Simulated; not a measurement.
# NbCrF6, r2SCAN: a self-consistent calculation at fixed positions

Program: an electronic-structure code (development build), plane waves with its own PAW datasets. The cell is strained, with displaced atoms. It was generated, and needn't be a real material.

## Input

Lengths are in Å, energies in eV and positions fractional. Keys for the starting density, mixing and convergence are left out.

```yaml
crystal:
  lattice:
    - [0.065404, 5.597698, -0.027028]
    - [5.648509, 0.065404, -0.061773]
    - [2.904081, 2.85217, -4.195329]
  atoms:
    - { symbol: Nb, position: [0.012042, 0.996346, 0.989585], spin: 1.0 }
    - { symbol: Cr, position: [0.498936, 0.500854, 0.003595], spin: -3.0 }
    - { symbol: F, position: [0.251986, 0.251302, 0.992888] }
    - { symbol: F, position: [0.251157, 0.757745, 0.00058] }
    - { symbol: F, position: [0.746936, 0.755047, 0.008369] }
    - { symbol: F, position: [0.758834, 0.243562, 0.009592] }
    - { symbol: F, position: [0.222083, 0.223188, 0.56868] }
    - { symbol: F, position: [0.774348, 0.793031, 0.426536] }
kpoints:
  mp_grid: { grid: [4, 4, 4], shift: [0.5, 0.5, 0.5] }
magnetization:
  spin_polarized: true
scf:
  occupations: { method: fermi_dirac }
hamiltonian:
  pseudopotentials: { kind: paw }
  xc: r2scan
basis:
  ecutwfc: 500
```

## Result

- Free energy: -12810.7856 eV per cell, -1601.3482 eV per atom (its zero depends on the PAW datasets)
- Energy extrapolated to zero smearing: -12810.7686 eV per cell
- Valence electrons: 69
- k-points at the start of the run: 32
- Spin: collinear
- Total spin moment of the cell: about -3.1 μB

Electrons near each atom are the smooth valence density's integral over a sphere (radii in Å: Nb 1.40, Cr 1.40, F 0.96). The spheres may overlap, only waves up to 11 Å⁻¹ are summed, and the values aren't ionic charges. The spin moments are the program's own, from other spheres that don't overlap.

| Atom | Electrons | Spin moment, μB |
|---|---|---|
| Nb 1 | 12.79 | 0.34 |
| Cr 2 | 13.17 | -3.14 |
| F 3 | 6.79 | 0.01 |
| F 4 | 6.85 | 0.03 |
| F 5 | 6.80 | 0.02 |
| F 6 | 6.80 | 0.02 |
| F 7 | 6.87 | -0.03 |
| F 8 | 6.83 | -0.03 |

Long-wave Fourier components of the smooth valence density, as its integral over the cell times exp(-iG·r), in electrons:

| h k l | d, Å | Re | Im |
|---|---|---|---|
| 0 1 1 | 4.717 | 1.75 | 0.92 |
| 1 0 1 | 4.660 | 2.55 | 0.12 |
| 0 1 0 | 4.621 | 1.37 | 0.11 |
| 1 0 0 | 4.620 | 0.04 | -0.69 |
| 0 0 1 | 4.150 | 33.3 | -0.31 |
| 1 1 1 | 4.021 | 31.4 | -1.01 |
| 1 -1 0 | 3.930 | 31.2 | 0.70 |
| 1 1 2 | 2.921 | 6.16 | -0.61 |
| 1 -1 -1 | 2.866 | 5.42 | -0.96 |
| 1 1 0 | 2.856 | 5.46 | -0.13 |
| 1 -1 1 | 2.841 | 6.05 | -0.19 |
| 0 2 1 | 2.823 | 4.57 | 0.38 |
| 2 0 1 | 2.798 | 4.51 | 0.75 |
| 0 1 2 | 2.506 | -8.00 | 1.40 |

This state isn't known to be the ground state.
